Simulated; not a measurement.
# Sn2As2Ho, PBEsol: a self-consistent calculation at fixed positions

Program: an electronic-structure code (development build), plane waves with its own PAW datasets. The cell is a known structure type with other elements put in, then strained and with its atoms displaced. It was generated, and needn't be a real material.

## Input

Lengths are in Å, energies in eV and positions fractional. Keys for the starting density, mixing and convergence are left out.

```yaml
crystal:
  lattice:
    - [2.142433, 3.572064, 0.013488]
    - [-2.114896, 3.556166, 0.013208]
    - [-0.008584, -2.343413, 9.068949]
  atoms:
    - { symbol: Sn, position: [0.002574, 0.978051, 0.011509] }
    - { symbol: Sn, position: [0.638029, 0.483189, 0.768487] }
    - { symbol: As, position: [0.359501, 0.421921, 0.195928] }
    - { symbol: As, position: [0.221997, 0.297546, 0.626376] }
    - { symbol: Ho, position: [0.870849, 0.876878, 0.431485] }
kpoints:
  mp_grid: { grid: [5, 5, 2], shift: [0.5, 0.0, 0.5] }
magnetization:
  spin_polarized: false
scf:
  occupations: { method: cold, width: 0.0557 }
  lower_state_search: "off"
hamiltonian:
  pseudopotentials: { kind: paw }
  xc: pbesol
basis:
  ecutwfc: 420
```

## Result

- Free energy: -32732.0684 eV per cell, -6546.4137 eV per atom (its zero depends on the PAW datasets)
- Energy extrapolated to zero smearing: -32732.0683 eV per cell
- Valence electrons: 79
- k-points at the start of the run: 25
- Spin: not polarised

Electrons near each atom are the smooth valence density's integral over a sphere (radii in Å: Sn 1.40, As 1.40, Ho 1.40). The spheres may overlap, only waves up to 11 Å⁻¹ are summed, and the values aren't ionic charges.

| Atom | Electrons |
|---|---|
| Sn 1 | 12.08 |
| Sn 2 | 12.38 |
| As 3 | 13.93 |
| As 4 | 14.34 |
| Ho 5 | 18.91 |

Long-wave Fourier components of the smooth valence density, as its integral over the cell times exp(-iG·r), in electrons:

| h k l | d, Å | Re | Im |
|---|---|---|---|
| 0 0 1 | 9.078 | -8.68 | 0.46 |
| 0 0 2 | 4.539 | 1.27 | -6.53 |
| 1 0 0 | 3.636 | 8.63 | -1.79 |
| 0 1 0 | 3.612 | -2.43 | -5.13 |
| 1 0 -1 | 3.538 | -1.88 | -1.46 |
| 1 1 -1 | 3.530 | -3.42 | -6.73 |
| 0 1 -1 | 3.516 | -10.7 | 4.62 |
| 1 1 0 | 3.454 | 6.55 | 21.7 |
| 1 0 1 | 3.234 | -7.07 | -6.72 |
| 0 1 1 | 3.217 | 4.90 | -9.31 |
| 1 1 -2 | 3.148 | 2.26 | -1.23 |
| 1 0 -2 | 3.037 | 48.3 | -0.49 |
| 0 0 3 | 3.026 | 0.01 | -10.2 |
| 0 1 -2 | 3.023 | 48.8 | -0.93 |

This state isn't known to be the ground state.
